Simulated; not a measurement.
# ZrK2B2O6, PBE: a self-consistent calculation at fixed positions

Program: an electronic-structure code (development build), plane waves with its own PAW datasets. The cell is strained, with displaced atoms. It was generated, and needn't be a real material.

## Input

Lengths are in Å, energies in eV and positions fractional. Keys for the starting density, mixing and convergence are left out.

```yaml
crystal:
  lattice:
    - [2.441548, 4.561517, -0.143762]
    - [-2.65539, 4.684979, -0.066858]
    - [-0.013722, -3.216572, 6.151431]
  atoms:
    - { symbol: Zr, position: [0.962725, 0.034433, 0.991086] }
    - { symbol: K, position: [0.213494, 0.203767, 0.603821] }
    - { symbol: K, position: [0.806208, 0.783506, 0.366034] }
    - { symbol: B, position: [0.381606, 0.402384, 0.183869] }
    - { symbol: B, position: [0.601046, 0.540145, 0.756658] }
    - { symbol: O, position: [0.21429, 0.289087, 0.217716] }
    - { symbol: O, position: [0.681103, 0.285242, 0.220954] }
    - { symbol: O, position: [0.248389, 0.701279, 0.197964] }
    - { symbol: O, position: [0.313717, 0.733074, 0.804822] }
    - { symbol: O, position: [0.690539, 0.781944, 0.774538] }
    - { symbol: O, position: [0.761942, 0.307706, 0.80958] }
kpoints:
  mp_grid: { grid: [4, 4, 3], shift: [0.0, 0.0, 0.5] }
magnetization:
  spin_polarized: false
scf:
  occupations: { method: fermi_dirac }
  lower_state_search: "off"
hamiltonian:
  pseudopotentials: { kind: paw }
  xc: pbe
basis:
  ecutwfc: 420
```

## Result

- Free energy: -10985.9922 eV per cell, -998.7266 eV per atom (its zero depends on the PAW datasets)
- Energy extrapolated to zero smearing: -10985.9922 eV per cell
- Valence electrons: 72
- k-points at the start of the run: 26
- Spin: not polarised

Electrons near each atom are the smooth valence density's integral over a sphere (radii in Å: Zr 1.40, K 1.40, B 1.15, O 0.95). The spheres may overlap, only waves up to 11 Å⁻¹ are summed, and the values aren't ionic charges.

| Atom | Electrons |
|---|---|
| Zr 1 | 10.37 |
| K 2 | 7.89 |
| K 3 | 7.90 |
| B 4 | 5.79 |
| B 5 | 5.77 |
| O 6 | 5.86 |
| O 7 | 5.99 |
| O 8 | 5.90 |
| O 9 | 5.87 |
| O 10 | 5.75 |
| O 11 | 6.17 |

Long-wave Fourier components of the smooth valence density, as the integral over the cell of the density times exp(-iG·r), in electrons:

| h k l | d, Å | Re | Im |
|---|---|---|---|
| 0 0 1 | 6.074 | 8.56 | -0.69 |
| 1 1 -1 | 4.524 | 5.96 | -0.92 |
| 0 1 0 | 4.421 | 2.44 | -1.70 |
| 1 0 0 | 4.204 | 4.08 | 1.04 |
| 0 1 -1 | 4.064 | 6.59 | -3.73 |
| 1 1 0 | 4.043 | 7.69 | -1.05 |
| 1 0 -1 | 4.016 | 7.65 | 4.46 |
| 1 1 -2 | 3.320 | -0.60 | -2.20 |
| 0 1 1 | 3.228 | -1.52 | 1.91 |
| 1 0 1 | 3.080 | -1.62 | -1.44 |
| 0 0 2 | 3.037 | -19.0 | 1.23 |
| 1 0 -2 | 2.868 | 24.8 | -1.47 |
| 0 1 -2 | 2.838 | 22.2 | -3.84 |
| 1 1 1 | 2.799 | 25.9 | 0.80 |

This state isn't known to be the ground state.
